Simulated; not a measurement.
# H2HfMn2P2Rb2, PBE: a self-consistent calculation at fixed positions

Program: an electronic-structure code (development build), plane waves with its own PAW datasets. The cell is a stack of two films. It was generated, and needn't be a real material.

## Input

Lengths are in Å, energies in eV and positions fractional. Keys for the starting density, mixing and convergence are left out.

```yaml
crystal:
  lattice:
    - [3.803244, -0.013839, 0.017401]
    - [-0.013839, 3.763306, -0.032624]
    - [0.055042, -0.103196, 11.652646]
  atoms:
    - { symbol: H, position: [0.455764, 0.483608, 0.033693] }
    - { symbol: H, position: [0.907438, 0.066604, 0.041518] }
    - { symbol: Hf, position: [0.984074, 0.401871, 0.100255] }
    - { symbol: Mn, position: [0.385063, 0.706517, 0.897678], spin: 4.5 }
    - { symbol: Mn, position: [0.896334, 0.184001, 0.898625], spin: 4.5 }
    - { symbol: P, position: [0.352624, 0.236981, 0.251731] }
    - { symbol: P, position: [0.891617, 0.717781, 0.751775] }
    - { symbol: Rb, position: [0.410634, 0.293433, 0.617119] }
    - { symbol: Rb, position: [0.873916, 0.750655, 0.389389] }
kpoints:
  mp_grid: { grid: [5, 5, 2], shift: [0.0, 0.5, 0.5] }
magnetization:
  spin_polarized: true
scf:
  occupations: { method: gaussian, width: 0.0376 }
hamiltonian:
  pseudopotentials: { kind: paw }
  xc: pbe
basis:
  ecutwfc: 420
```

## Result

- Free energy: -31594.6881 eV per cell, -3510.5209 eV per atom (its zero depends on the PAW datasets)
- Energy extrapolated to zero smearing: -31594.6867 eV per cell
- Valence electrons: 86
- k-points at the start of the run: 25
- Spin: collinear
- Total spin moment of the cell: about 0.4 μB

Electrons near each atom are the smooth valence density's integral over a sphere (radii in Å: H 0.66, Hf 1.40, Mn 1.40, P 1.39, Rb 1.40). The spheres may overlap, only waves up to 11 Å⁻¹ are summed, and the values aren't ionic charges. The spin moments are the program's own, from other spheres that don't overlap.

| Atom | Electrons | Spin moment, μB |
|---|---|---|
| H 1 | 0.69 | -0.02 |
| H 2 | 0.94 | 0.02 |
| Hf 3 | 24.42 | 0.01 |
| Mn 4 | 14.33 | 2.63 |
| Mn 5 | 14.58 | -2.18 |
| P 6 | 4.57 | -0.06 |
| P 7 | 4.57 | -0.02 |
| Rb 8 | 7.56 | 0.00 |
| Rb 9 | 7.55 | 0.00 |

Long-wave Fourier components of the smooth valence density, as its integral over the cell times exp(-iG·r), in electrons:

| h k l | d, Å | Re | Im |
|---|---|---|---|
| 0 0 1 | 11.651 | 33.0 | 2.37 |
| 0 0 2 | 5.825 | 10.2 | 3.18 |
| 0 0 3 | 3.884 | -6.97 | 1.89 |
| 1 0 0 | 3.803 | 19.9 | 1.92 |
| 0 1 0 | 3.763 | -16.3 | -11.3 |
| 1 0 1 | 3.625 | 18.4 | -12.2 |
| 1 0 -1 | 3.606 | 14.4 | 13.2 |
| 0 1 -1 | 3.599 | -4.92 | -17.8 |
| 0 1 1 | 3.562 | -16.1 | -0.86 |
| 1 0 2 | 3.198 | 2.43 | -8.45 |
| 0 1 -2 | 3.186 | 15.3 | -19.6 |
| 1 0 -2 | 3.171 | 8.54 | 11.2 |
| 0 1 2 | 3.136 | -23.0 | 13.3 |
| 0 0 4 | 2.913 | -34.3 | 0.72 |

This state isn't known to be the ground state.
